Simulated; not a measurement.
# O2Br2Ti2GeF4, r2SCAN: a self-consistent calculation at fixed positions

Program: an electronic-structure code (development build), plane waves with its own PAW datasets. The cell is a stack of two films. It was generated, and needn't be a real material.

## Input

Lengths are in Å, energies in eV and positions fractional. Keys for the starting density, mixing and convergence are left out.

```yaml
crystal:
  lattice:
    - [3.655536, 0.015716, -0.007559]
    - [-0.016655, -3.904764, 0.005391]
    - [-0.025604, -0.017229, 12.466033]
  atoms:
    - { symbol: O, position: [0.881885, 0.962775, 0.112181] }
    - { symbol: O, position: [0.376532, 0.445964, 0.182634] }
    - { symbol: Br, position: [0.386515, 0.446548, 0.56532] }
    - { symbol: Br, position: [0.87442, 0.949932, 0.352669] }
    - { symbol: Ti, position: [0.877335, 0.44729, 0.068007], spin: 1.0 }
    - { symbol: Ti, position: [0.384213, 0.940711, 0.220647], spin: 1.0 }
    - { symbol: Ge, position: [0.414572, 0.142407, 0.753966] }
    - { symbol: F, position: [0.429212, 0.140207, 0.907105] }
    - { symbol: F, position: [0.920134, 0.640149, 0.918992] }
    - { symbol: F, position: [0.921453, 0.146543, 0.744397] }
    - { symbol: F, position: [0.421345, 0.646115, 0.751538] }
kpoints:
  mp_grid: { grid: [5, 5, 2], shift: [0.0, 0.0, 0.0] }
magnetization:
  spin_polarized: true
scf:
  occupations: { method: fermi_dirac }
hamiltonian:
  pseudopotentials: { kind: paw }
  xc: r2scan
basis:
  ecutwfc: 500
```

## Result

- Free energy: -19280.3660 eV per cell, -1752.7605 eV per atom (its zero depends on the PAW datasets)
- Energy extrapolated to zero smearing: -19280.3131 eV per cell
- Valence electrons: 92
- k-points at the start of the run: 26
- Spin: collinear
- Total spin moment of the cell: about 1.8 μB

Electrons near each atom are the smooth valence density's integral over a sphere (radii in Å: O 0.95, Br 1.40, Ti 1.40, Ge 1.40, F 0.96). The spheres may overlap, only waves up to 11 Å⁻¹ are summed, and the values aren't ionic charges. The spin moments are the program's own, from other spheres that don't overlap.

| Atom | Electrons | Spin moment, μB |
|---|---|---|
| O 1 | 5.73 | -0.01 |
| O 2 | 5.73 | -0.02 |
| Br 3 | 6.03 | 0.00 |
| Br 4 | 6.20 | -0.01 |
| Ti 5 | 10.85 | 0.65 |
| Ti 6 | 11.10 | 0.62 |
| Ge 7 | 13.72 | 0.00 |
| F 8 | 6.69 | 0.00 |
| F 9 | 6.67 | -0.02 |
| F 10 | 6.82 | 0.00 |
| F 11 | 6.77 | 0.00 |

Long-wave Fourier components of the smooth valence density, as its integral over the cell times exp(-iG·r), in electrons:

| h k l | d, Å | Re | Im |
|---|---|---|---|
| 0 0 1 | 12.466 | 21.3 | 6.61 |
| 0 0 2 | 6.233 | -22.6 | -7.84 |
| 0 0 3 | 4.155 | -8.44 | -11.6 |
| 0 1 0 | 3.905 | 6.74 | -8.46 |
| 0 1 1 | 3.729 | 8.14 | -1.95 |
| 0 1 -1 | 3.723 | -13.8 | 0.23 |
| 1 0 0 | 3.655 | -9.26 | -4.56 |
| 1 0 -1 | 3.512 | 1.71 | 13.9 |
| 1 0 1 | 3.504 | 10.4 | -2.04 |
| 0 1 2 | 3.313 | -20.0 | 11.4 |
| 0 1 -2 | 3.305 | -14.8 | -3.10 |
| 1 0 -2 | 3.159 | 18.6 | 14.5 |
| 1 0 2 | 3.147 | 17.7 | 13.7 |
| 0 0 4 | 3.116 | 10.7 | 4.77 |

This state isn't known to be the ground state.
